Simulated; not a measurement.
# Tm2S4Rb2, PBE: a self-consistent calculation at fixed positions

Program: an electronic-structure code (development build), plane waves with its own PAW datasets. The cell matches entry 4030788 of the Crystallography Open Database, at 1.048 times its volume per atom.

## Input

Lengths are in Å, energies in eV and positions fractional. Keys for the starting density, mixing and convergence are left out.

```yaml
crystal:
  lattice:
    - [4.08353727, 2.35762313, 15.46598092]
    - [-2.04176863, 1.17881157, 7.73299046]
    - [0.0, -2.35763329, 7.73299046]
  atoms:
    - { symbol: Tm, position: [0.25, 0.5, 0.5], spin: 2.0 }
    - { symbol: Tm, position: [0.75, 0.5, 0.5], spin: 2.0 }
    - { symbol: S, position: [0.11525, 0.2305, 0.2305], spin: 0.0 }
    - { symbol: S, position: [0.61525, 0.2305, 0.2305], spin: 0.0 }
    - { symbol: S, position: [0.38475, 0.7695, 0.7695], spin: 0.0 }
    - { symbol: S, position: [0.88475, 0.7695, 0.7695], spin: 0.0 }
    - { symbol: Rb, position: [0.0, 0.0, 0.0], spin: 0.0 }
    - { symbol: Rb, position: [0.5, 0.0, 0.0], spin: 0.0 }
kpoints:
  mp_grid: { grid: [3, 5, 5], shift: [0.0, 0.0, 0.0] }
magnetization:
  spin_polarized: true
scf:
  occupations: { method: fermi_dirac, width: 0.0894 }
hamiltonian:
  pseudopotentials: { kind: paw }
  xc: pbe
basis:
  ecutwfc: 420
```

## Result

- Free energy: -35979.5244 eV per cell, -4497.4406 eV per atom (its zero depends on the PAW datasets)
- Energy extrapolated to zero smearing: -35979.3641 eV per cell
- Valence electrons: 88
- k-points at the start of the run: 38 (the crystal's symmetry wasn't imposed)
- Spin: collinear
- Total spin moment of the cell: about 3.9 μB

Electrons near each atom are the smooth valence density's integral over a sphere (radii in Å: Tm 1.40, S 1.32, Rb 1.40). The spheres may overlap, only waves up to 11 Å⁻¹ are summed, and the values aren't ionic charges. The spin moments are the program's own, from other spheres that don't overlap.

| Atom | Electrons | Spin moment, μB |
|---|---|---|
| Tm 1 | 20.71 | 1.68 |
| Tm 2 | 20.71 | 1.68 |
| S 3 | 5.32 | 0.09 |
| S 4 | 5.32 | 0.09 |
| S 5 | 5.32 | 0.09 |
| S 6 | 5.32 | 0.09 |
| Rb 7 | 7.46 | 0.00 |
| Rb 8 | 7.46 | 0.00 |

Long-wave Fourier components of the smooth valence density, as its integral over the cell times exp(-iG·r), in electrons:

| h k l | d, Å | Re | Im |
|---|---|---|---|
| 2 1 1 | 7.733 | -34.9 | 0.00 |
| 4 2 2 | 3.866 | 34.9 | 0.00 |
| 0 1 0 | 3.496 | -22.2 | 0.00 |
| 2 0 0 | 3.496 | -22.2 | 0.00 |
| 0 0 1 | 3.496 | -22.2 | 0.00 |
| 2 0 1 | 3.383 | 30.4 | 0.00 |
| 0 1 1 | 3.383 | 30.4 | 0.00 |
| 2 1 0 | 3.383 | 30.4 | 0.00 |
| 2 2 1 | 3.019 | 49.5 | 0.00 |
| 4 1 1 | 3.019 | 49.5 | 0.00 |
| 2 1 2 | 3.019 | 49.5 | 0.00 |
| 4 1 2 | 2.813 | -17.1 | 0.00 |
| 2 2 2 | 2.813 | -17.1 | 0.00 |
| 4 2 1 | 2.813 | -17.1 | 0.00 |

This state isn't known to be the ground state. An open f shell has many self-consistent states, and a run often ends in a higher one.
